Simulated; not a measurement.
# Si2Se2Hf2, a composed functional: a self-consistent calculation at fixed positions

Program: an electronic-structure code (development build), plane waves with its own PAW datasets. The cell is a known structure type with other elements put in, at an estimated volume. It was generated, and needn't be a real material.

## Input

Lengths are in Å, energies in eV and positions fractional. Keys for the starting density, mixing and convergence are left out.

```yaml
crystal:
  lattice:
    - [3.66889, 0.0, 0.0]
    - [0.0, 3.66889, 0.0]
    - [0.0, 0.0, 8.338385]
  atoms:
    - { symbol: Si, position: [0.0, 0.0, 0.0] }
    - { symbol: Si, position: [0.5, 0.5, 0.0] }
    - { symbol: Se, position: [0.0, 0.5, 0.615] }
    - { symbol: Se, position: [0.5, 0.0, 0.385] }
    - { symbol: Hf, position: [0.0, 0.5, 0.269] }
    - { symbol: Hf, position: [0.5, 0.0, 0.731] }
kpoints:
  mp_grid: { grid: [5, 5, 2], shift: [0.5, 0.5, 0.5] }
magnetization:
  spin_polarized: false
scf:
  occupations: { method: fermi_dirac }
  lower_state_search: "off"
hamiltonian:
  pseudopotentials: { kind: paw }
  xc:
    exchange: { pbe: { weight: 1.0, kappa: 0.679, mu: 0.2252 } }
    correlation: lda
basis:
  ecutwfc: 420
```

## Result

- Free energy: -43937.4855 eV per cell, -7322.9143 eV per atom (its zero depends on the PAW datasets)
- Energy extrapolated to zero smearing: -43937.4563 eV per cell
- Valence electrons: 92
- k-points at the start of the run: 6
- Spin: not polarised

Electrons near each atom are the smooth valence density's integral over a sphere (radii in Å: Si 1.40, Se 1.40, Hf 1.40). The spheres may overlap, only waves up to 11 Å⁻¹ are summed, and the values aren't ionic charges.

| Atom | Electrons |
|---|---|
| Si 1 | 3.47 |
| Si 2 | 3.47 |
| Se 3 | 15.30 |
| Se 4 | 15.30 |
| Hf 5 | 23.94 |
| Hf 6 | 23.94 |

Long-wave Fourier components of the smooth valence density, as its integral over the cell times exp(-iG·r), in electrons:

| h k l | d, Å | Re | Im |
|---|---|---|---|
| 0 0 1 | 8.338 | -21.6 | 0.00 |
| 0 0 2 | 4.169 | -32.7 | 0.00 |
| 0 1 1 | 3.358 | 0.00 | 21.5 |
| 0 1 -1 | 3.358 | 0.00 | -21.5 |
| 1 0 1 | 3.358 | 0.00 | -21.5 |
| 1 0 -1 | 3.358 | 0.00 | 21.5 |
| 0 0 3 | 2.780 | 24.7 | 0.00 |
| 0 1 2 | 2.754 | 0.00 | 12.8 |
| 0 1 -2 | 2.754 | 0.00 | -12.8 |
| 1 0 2 | 2.754 | 0.00 | -12.8 |
| 1 0 -2 | 2.754 | 0.00 | 12.8 |
| 1 1 0 | 2.594 | -49.6 | 0.00 |
| 1 -1 0 | 2.594 | -49.6 | 0.00 |
| 1 1 1 | 2.477 | 19.0 | 0.00 |

This state isn't known to be the ground state.
